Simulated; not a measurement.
# Ba2Zn2S2O2, PBEsol: a self-consistent calculation at fixed positions

Program: an electronic-structure code (development build), plane waves with its own PAW datasets. The cell is strained, with displaced atoms. It was generated, and needn't be a real material.

## Input

Lengths are in Å, energies in eV and positions fractional. Keys for the starting density, mixing and convergence are left out.

```yaml
crystal:
  lattice:
    - [4.176262, 0.03204, 0.009714]
    - [2.036155, -6.562273, -0.029914]
    - [-0.014999, -0.033096, -6.328007]
  atoms:
    - { symbol: Ba, position: [0.400404, 0.218999, 0.742921] }
    - { symbol: Ba, position: [0.594128, 0.786585, 0.242866] }
    - { symbol: Zn, position: [0.087306, 0.799124, 0.738179] }
    - { symbol: Zn, position: [0.902402, 0.188669, 0.246971] }
    - { symbol: S, position: [0.686341, 0.600615, 0.735232] }
    - { symbol: S, position: [0.279194, 0.393234, 0.252769] }
    - { symbol: O, position: [0.005253, 0.003186, 0.003063] }
    - { symbol: O, position: [0.028513, 0.9882, 0.503774] }
kpoints:
  mp_grid: { grid: [5, 3, 3], shift: [0.0, 0.0, 0.0] }
magnetization:
  spin_polarized: false
scf:
  occupations: { method: fermi_dirac }
  lower_state_search: "off"
hamiltonian:
  pseudopotentials: { kind: paw }
  xc: pbesol
basis:
  ecutwfc: 420
```

## Result

- Free energy: -21187.4210 eV per cell, -2648.4276 eV per atom (its zero depends on the PAW datasets)
- Energy extrapolated to zero smearing: -21187.4210 eV per cell
- Valence electrons: 68
- k-points at the start of the run: 23
- Spin: not polarised

Electrons near each atom are the smooth valence density's integral over a sphere (radii in Å: Ba 1.40, Zn 1.40, S 1.32, O 0.95). The spheres may overlap, only waves up to 11 Å⁻¹ are summed, and the values aren't ionic charges.

| Atom | Electrons |
|---|---|
| Ba 1 | 7.32 |
| Ba 2 | 7.31 |
| Zn 3 | 11.41 |
| Zn 4 | 11.39 |
| S 5 | 5.29 |
| S 6 | 5.27 |
| O 7 | 5.56 |
| O 8 | 5.58 |

Long-wave Fourier components of the smooth valence density, as the integral over the cell of the density times exp(-iG·r), in electrons:

| h k l | d, Å | Re | Im |
|---|---|---|---|
| 0 1 0 | 6.577 | 13.9 | 0.38 |
| 0 0 1 | 6.328 | -1.15 | -0.03 |
| 0 1 1 | 4.584 | -12.1 | -2.07 |
| 0 1 -1 | 4.536 | 12.7 | -0.08 |
| 1 0 0 | 3.998 | 15.6 | -0.99 |
| 1 1 0 | 3.962 | 15.3 | -0.10 |
| 1 0 -1 | 3.392 | -8.63 | 1.42 |
| 1 0 1 | 3.369 | 8.18 | 0.88 |
| 1 1 -1 | 3.360 | 10.1 | -0.30 |
| 1 1 1 | 3.357 | -10.5 | -0.26 |
| 0 2 0 | 3.289 | -9.62 | -0.20 |
| 0 0 2 | 3.164 | -20.8 | -3.09 |
| 1 -1 0 | 3.048 | 12.2 | -0.71 |
| 1 2 0 | 3.001 | 12.2 | -0.41 |

This state isn't known to be the ground state.
